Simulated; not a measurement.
# In3Rh3Ho3, a composed functional: a self-consistent calculation at fixed positions

Program: an electronic-structure code (development build), plane waves with its own PAW datasets. The cell is a known structure type with other elements put in, at an estimated volume. It was generated, and needn't be a real material.

## Input

Lengths are in Å, energies in eV and positions fractional. Keys for the starting density, mixing and convergence are left out.

```yaml
crystal:
  lattice:
    - [3.70315, 6.41404, 0.0]
    - [-3.70315, 6.41404, 0.0]
    - [0.0, 0.0, 3.920675]
  atoms:
    - { symbol: In, position: [0.74758, 0.25242, 0.0] }
    - { symbol: In, position: [0.25242, 0.0, 0.0] }
    - { symbol: In, position: [0.0, 0.74758, 0.0] }
    - { symbol: Rh, position: [0.0, 0.0, 0.5] }
    - { symbol: Rh, position: [0.3333, 0.3334, 0.0] }
    - { symbol: Rh, position: [0.6667, 0.6666, 0.0] }
    - { symbol: Ho, position: [0.40915, 0.59085, 0.5] }
    - { symbol: Ho, position: [0.59085, 0.0, 0.5] }
    - { symbol: Ho, position: [0.0, 0.40915, 0.5] }
kpoints:
  mp_grid: { grid: [3, 3, 5], shift: [0.0, 0.0, 0.0] }
magnetization:
  spin_polarized: false
scf:
  occupations: { method: fermi_dirac }
  lower_state_search: "off"
hamiltonian:
  pseudopotentials: { kind: paw }
  xc: { exchange: { b88: 0.9, pbe: 0.1 }, correlation: pbe }
basis:
  ecutwfc: 420
```

## Result

- Free energy: -70143.2814 eV per cell, -7793.6979 eV per atom (its zero depends on the PAW datasets)
- Energy extrapolated to zero smearing: -70142.2511 eV per cell
- Valence electrons: 153
- k-points at the start of the run: 12
- Spin: not polarised

Electrons near each atom are the smooth valence density's integral over a sphere (radii in Å: In 1.40, Rh 1.40, Ho 1.40). The spheres may overlap, only waves up to 11 Å⁻¹ are summed, and the values aren't ionic charges.

| Atom | Electrons |
|---|---|
| In 1 | 11.66 |
| In 2 | 11.67 |
| In 3 | 11.66 |
| Rh 4 | 16.42 |
| Rh 5 | 16.28 |
| Rh 6 | 16.28 |
| Ho 7 | 19.01 |
| Ho 8 | 19.01 |
| Ho 9 | 19.01 |

Long-wave Fourier components of the smooth valence density, as its integral over the cell times exp(-iG·r), in electrons:

| h k l | d, Å | Re | Im |
|---|---|---|---|
| 0 1 0 | 6.414 | -1.82 | 0.00 |
| 1 1 0 | 6.414 | -1.80 | 0.00 |
| 1 0 0 | 6.414 | -1.80 | 0.00 |
| 0 0 1 | 3.921 | -6.94 | 0.00 |
| 1 2 0 | 3.703 | 8.85 | 12.6 |
| 1 -1 0 | 3.703 | 8.85 | 12.6 |
| 2 1 0 | 3.703 | 8.85 | -12.6 |
| 0 1 1 | 3.345 | -5.53 | 0.00 |
| 0 1 -1 | 3.345 | -5.53 | 0.00 |
| 1 0 1 | 3.345 | -5.51 | 0.00 |
| 1 0 -1 | 3.345 | -5.51 | 0.00 |
| 1 1 1 | 3.345 | -5.51 | 0.00 |
| 1 1 -1 | 3.345 | -5.51 | 0.00 |
| 0 2 0 | 3.207 | 18.0 | 0.00 |

This state isn't known to be the ground state.
